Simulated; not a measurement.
# H2BaGa2, r2SCAN: a self-consistent calculation at fixed positions

Program: an electronic-structure code (development build), plane waves with its own PAW datasets. The cell matches entry 4123998 of the Crystallography Open Database, at 1.048 times its volume per atom.

## Input

Lengths are in Å, energies in eV and positions fractional. Keys for the starting density, mixing and convergence are left out.

```yaml
crystal:
  lattice:
    - [2.299895, 3.983533, 0.0]
    - [-2.299895, 3.983533, 0.0]
    - [0.0, 0.0, 4.976115]
  atoms:
    - { symbol: H, position: [0.3333, 0.3334, 0.1232] }
    - { symbol: H, position: [0.6667, 0.6666, 0.8768] }
    - { symbol: Ba, position: [0.0, 0.0, 0.0] }
    - { symbol: Ga, position: [0.3333, 0.3334, 0.468] }
    - { symbol: Ga, position: [0.6667, 0.6666, 0.532] }
kpoints:
  mp_grid: { grid: [5, 5, 4], shift: [0.0, 0.0, 0.0] }
magnetization:
  spin_polarized: false
scf:
  occupations: { method: fermi_dirac }
  lower_state_search: "off"
hamiltonian:
  pseudopotentials: { kind: paw }
  xc: r2scan
basis:
  ecutwfc: 500
```

## Result

- Free energy: -13579.5932 eV per cell, -2715.9186 eV per atom (its zero depends on the PAW datasets)
- Energy extrapolated to zero smearing: -13579.5867 eV per cell
- Valence electrons: 38
- k-points at the start of the run: 33
- Spin: not polarised

Electrons near each atom are the smooth valence density's integral over a sphere (radii in Å: H 0.66, Ba 1.40, Ga 1.40). The spheres may overlap, only waves up to 11 Å⁻¹ are summed, and the values aren't ionic charges.

| Atom | Electrons |
|---|---|
| H 1 | 0.67 |
| H 2 | 0.67 |
| Ba 3 | 7.34 |
| Ga 4 | 12.08 |
| Ga 5 | 12.08 |

Long-wave Fourier components of the smooth valence density, as its integral over the cell times exp(-iG·r), in electrons:

| h k l | d, Å | Re | Im |
|---|---|---|---|
| 0 0 1 | 4.976 | -14.3 | 0.00 |
| 0 1 0 | 3.983 | -6.13 | 0.00 |
| 1 0 0 | 3.983 | -6.11 | 0.00 |
| 1 1 0 | 3.983 | -6.11 | 0.00 |
| 0 1 1 | 3.110 | 8.08 | 0.00 |
| 0 1 -1 | 3.110 | 16.3 | 0.00 |
| 1 0 1 | 3.110 | 8.06 | 0.00 |
| 1 0 -1 | 3.110 | 16.3 | 0.00 |
| 1 1 1 | 3.110 | 16.3 | 0.00 |
| 1 1 -1 | 3.110 | 8.06 | 0.00 |
| 0 0 2 | 2.488 | 17.3 | 0.00 |
| 1 2 0 | 2.300 | 18.2 | 0.00 |
| 1 -1 0 | 2.300 | 18.2 | 0.00 |
| 2 1 0 | 2.300 | 18.2 | 0.00 |

This state isn't known to be the ground state.
